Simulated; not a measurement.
# Cd2O4Cl2Sr2, r2SCAN: a self-consistent calculation at fixed positions

Program: an electronic-structure code (development build), plane waves with its own PAW datasets. The cell is a known structure type with other elements put in, then strained and with its atoms displaced. It was generated, and needn't be a real material.

## Input

Lengths are in Å, energies in eV and positions fractional. Keys for the starting density, mixing and convergence are left out.

```yaml
crystal:
  lattice:
    - [5.631177, 0.00724, -0.019244]
    - [2.807539, -6.352468, -0.040959]
    - [0.018838, -0.027592, -5.429258]
  atoms:
    - { symbol: Cd, position: [0.085136, 0.842419, 0.750637] }
    - { symbol: Cd, position: [0.928998, 0.156481, 0.25111] }
    - { symbol: O, position: [0.248001, 0.996491, 0.008457] }
    - { symbol: O, position: [0.756733, 0.996633, 0.504951] }
    - { symbol: O, position: [0.764085, 0.995018, 0.996182] }
    - { symbol: O, position: [0.240413, 0.995332, 0.500165] }
    - { symbol: Cl, position: [0.75487, 0.505134, 0.755826] }
    - { symbol: Cl, position: [0.248764, 0.499749, 0.25594] }
    - { symbol: Sr, position: [0.386258, 0.208918, 0.749519] }
    - { symbol: Sr, position: [0.602572, 0.78795, 0.246044] }
kpoints:
  mp_grid: { grid: [4, 3, 4], shift: [0.5, 0.0, 0.5] }
magnetization:
  spin_polarized: false
scf:
  occupations: { method: fermi_dirac }
  lower_state_search: "off"
hamiltonian:
  pseudopotentials: { kind: paw }
  xc: r2scan
total_charge: -1
basis:
  ecutwfc: 500
```

## Result

- Free energy: -28087.7298 eV per cell, -2808.7730 eV per atom (its zero depends on the PAW datasets)
- Energy extrapolated to zero smearing: -28087.6876 eV per cell
- Valence electrons: 99
- k-points at the start of the run: 24
- Spin: not polarised

Electrons near each atom are the smooth valence density's integral over a sphere (radii in Å: Cd 1.40, O 0.95, Cl 1.28, Sr 1.40). The spheres may overlap, only waves up to 11 Å⁻¹ are summed, and the values aren't ionic charges.

| Atom | Electrons |
|---|---|
| Cd 1 | 18.86 |
| Cd 2 | 18.82 |
| O 3 | 5.69 |
| O 4 | 5.64 |
| O 5 | 5.65 |
| O 6 | 5.70 |
| Cl 7 | 6.23 |
| Cl 8 | 6.23 |
| Sr 9 | 8.17 |
| Sr 10 | 8.20 |

Long-wave Fourier components of the smooth valence density, as its integral over the cell times exp(-iG·r), in electrons:

| h k l | d, Å | Re | Im |
|---|---|---|---|
| 0 1 0 | 6.356 | 35.0 | 0.91 |
| 0 0 1 | 5.429 | 0.10 | 0.01 |
| 1 0 0 | 5.154 | 20.1 | -1.75 |
| 1 1 0 | 5.144 | 19.0 | -1.73 |
| 0 1 1 | 4.149 | -14.2 | 0.39 |
| 0 1 -1 | 4.108 | 14.2 | 0.29 |
| 1 1 1 | 3.753 | -13.0 | -0.35 |
| 1 0 1 | 3.742 | 11.7 | 0.09 |
| 1 0 -1 | 3.733 | -12.0 | 0.60 |
| 1 1 -1 | 3.715 | 12.5 | -0.41 |
| 1 -1 0 | 3.390 | 8.11 | -0.08 |
| 1 2 0 | 3.381 | 8.03 | 0.11 |
| 0 2 0 | 3.178 | 6.72 | 0.50 |
| 1 2 1 | 2.886 | -41.6 | 1.06 |

This state isn't known to be the ground state.
